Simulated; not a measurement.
# OsBaGeH, a composed functional: a self-consistent calculation at fixed positions

Program: an electronic-structure code (development build), plane waves with its own PAW datasets. The cell is a known structure type with other elements put in, then strained and with its atoms displaced. It was generated, and needn't be a real material.

## Input

Lengths are in Å, energies in eV and positions fractional. Keys for the starting density, mixing and convergence are left out.

```yaml
crystal:
  lattice:
    - [2.17478, 3.762792, 0.018117]
    - [-2.194283, 3.774052, 0.014155]
    - [0.004771, 0.022434, 5.289922]
  atoms:
    - { symbol: Os, position: [0.664398, 0.664287, 0.552845] }
    - { symbol: Ba, position: [0.020196, 0.001488, 0.002939] }
    - { symbol: Ge, position: [0.342986, 0.317838, 0.450818] }
    - { symbol: H, position: [0.671929, 0.654841, 0.886155] }
kpoints:
  mp_grid: { grid: [3, 3, 2], shift: [0, 0, 0] }
magnetization:
  spin_polarized: false
scf:
  occupations: { method: fermi_dirac }
hamiltonian:
  pseudopotentials: { kind: paw }
  xc:
    exchange: pbe
    correlation: pbe
    exx: { coeff: 0.18, omega: 0.203 }
basis:
  ecutwfc: 420
```

## Result

The hybrid ran on the mesh above. Its free energy and density were then corrected to a 5×5×4 mesh, by adding the change that a PBE run showed between the two meshes.

- Free energy: -21650.0917 eV per cell, -5412.5229 eV per atom (its zero depends on the PAW datasets)
- Valence electrons: 41
- k-points at the start of the run: 10
- Spin: not polarised

Electrons near each atom are the smooth valence density's integral over a sphere (radii in Å: Os 1.40, Ba 1.40, Ge 1.40, H 0.66). The spheres may overlap, only waves up to 11 Å⁻¹ are summed, and the values aren't ionic charges.

| Atom | Electrons |
|---|---|
| Os 1 | 14.76 |
| Ba 2 | 7.37 |
| Ge 3 | 12.97 |
| H 4 | 0.69 |

Long-wave Fourier components of the smooth valence density, as its integral over the cell times exp(-iG·r), in electrons:

| h k l | d, Å | Re | Im |
|---|---|---|---|
| 0 0 1 | 5.290 | -16.8 | 1.10 |
| 0 1 0 | 3.788 | -5.73 | 0.30 |
| 1 0 0 | 3.771 | -7.20 | 0.61 |
| 1 1 0 | 3.768 | -6.55 | -1.98 |
| 0 1 1 | 3.084 | 5.94 | 0.72 |
| 1 1 1 | 3.082 | 18.1 | -1.32 |
| 1 0 1 | 3.079 | 7.42 | 0.07 |
| 0 1 -1 | 3.076 | 17.4 | 2.08 |
| 1 0 -1 | 3.062 | 18.4 | 0.53 |
| 1 1 -1 | 3.057 | 6.75 | -1.03 |
| 0 0 2 | 2.645 | 16.0 | 0.90 |
| 1 -1 0 | 2.184 | 15.5 | -1.45 |
| 1 2 0 | 2.183 | 15.5 | 1.15 |
| 1 1 2 | 2.174 | -10.7 | 0.07 |

This state isn't known to be the ground state.
